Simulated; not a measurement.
# PdPtF6, PBE: a self-consistent calculation at fixed positions

Program: an electronic-structure code (development build), plane waves with its own PAW datasets. The cell is strained, with displaced atoms. It was generated, and needn't be a real material.

## Input

Lengths are in Å, energies in eV and positions fractional. Keys for the starting density, mixing and convergence are left out.

```yaml
crystal:
  lattice:
    - [5.050279, 0.046457, -0.083642]
    - [-2.484907, 4.282291, 0.062604]
    - [-0.106048, -2.847612, 4.697742]
  atoms:
    - { symbol: Pd, position: [0.023701, 0.011991, 0.017015] }
    - { symbol: Pt, position: [0.489738, 0.991965, 0.512648] }
    - { symbol: F, position: [0.276549, 0.161085, 0.744652] }
    - { symbol: F, position: [0.599743, 0.857654, 0.754998] }
    - { symbol: F, position: [0.914086, 0.473775, 0.762869] }
    - { symbol: F, position: [0.729285, 0.829369, 0.256341] }
    - { symbol: F, position: [0.45682, 0.165, 0.243934] }
    - { symbol: F, position: [0.130893, 0.528159, 0.263587] }
kpoints:
  mp_grid: { grid: [4, 5, 4], shift: [0.5, 0.0, 0.5] }
magnetization:
  spin_polarized: false
scf:
  occupations: { method: fermi_dirac }
  lower_state_search: "off"
hamiltonian:
  pseudopotentials: { kind: paw }
  xc: pbe
basis:
  ecutwfc: 420
```

## Result

- Free energy: -24338.6184 eV per cell, -3042.3273 eV per atom (its zero depends on the PAW datasets)
- Energy extrapolated to zero smearing: -24338.4974 eV per cell
- Valence electrons: 78
- k-points at the start of the run: 40
- Spin: not polarised

Electrons near each atom are the smooth valence density's integral over a sphere (radii in Å: Pd 1.40, Pt 1.40, F 0.96). The spheres may overlap, only waves up to 11 Å⁻¹ are summed, and the values aren't ionic charges.

| Atom | Electrons |
|---|---|
| Pd 1 | 17.12 |
| Pt 2 | 17.57 |
| F 3 | 6.73 |
| F 4 | 6.73 |
| F 5 | 6.67 |
| F 6 | 6.66 |
| F 7 | 6.67 |
| F 8 | 6.77 |

Long-wave Fourier components of the smooth valence density, as the integral over the cell of the density times exp(-iG·r), in electrons:

| h k l | d, Å | Re | Im |
|---|---|---|---|
| 0 0 1 | 4.710 | 0.47 | -0.45 |
| 1 -1 0 | 4.170 | -2.32 | -0.02 |
| 1 0 0 | 4.165 | -2.71 | -2.22 |
| 0 1 -1 | 4.106 | -1.82 | -2.50 |
| 1 0 -1 | 3.770 | 26.0 | 0.08 |
| 0 1 0 | 3.693 | 26.4 | -0.58 |
| 1 -1 1 | 3.631 | 26.0 | -3.57 |
| 1 -1 -1 | 2.781 | 18.9 | 0.76 |
| 1 0 1 | 2.720 | 19.1 | -0.80 |
| 0 1 -2 | 2.717 | 20.2 | 5.32 |
| 2 -1 0 | 2.524 | 5.28 | 0.74 |
| 1 1 -1 | 2.515 | 3.08 | 2.23 |
| 1 -2 1 | 2.475 | 5.12 | -0.84 |
| 1 0 -2 | 2.402 | 4.51 | -3.07 |

This state isn't known to be the ground state.
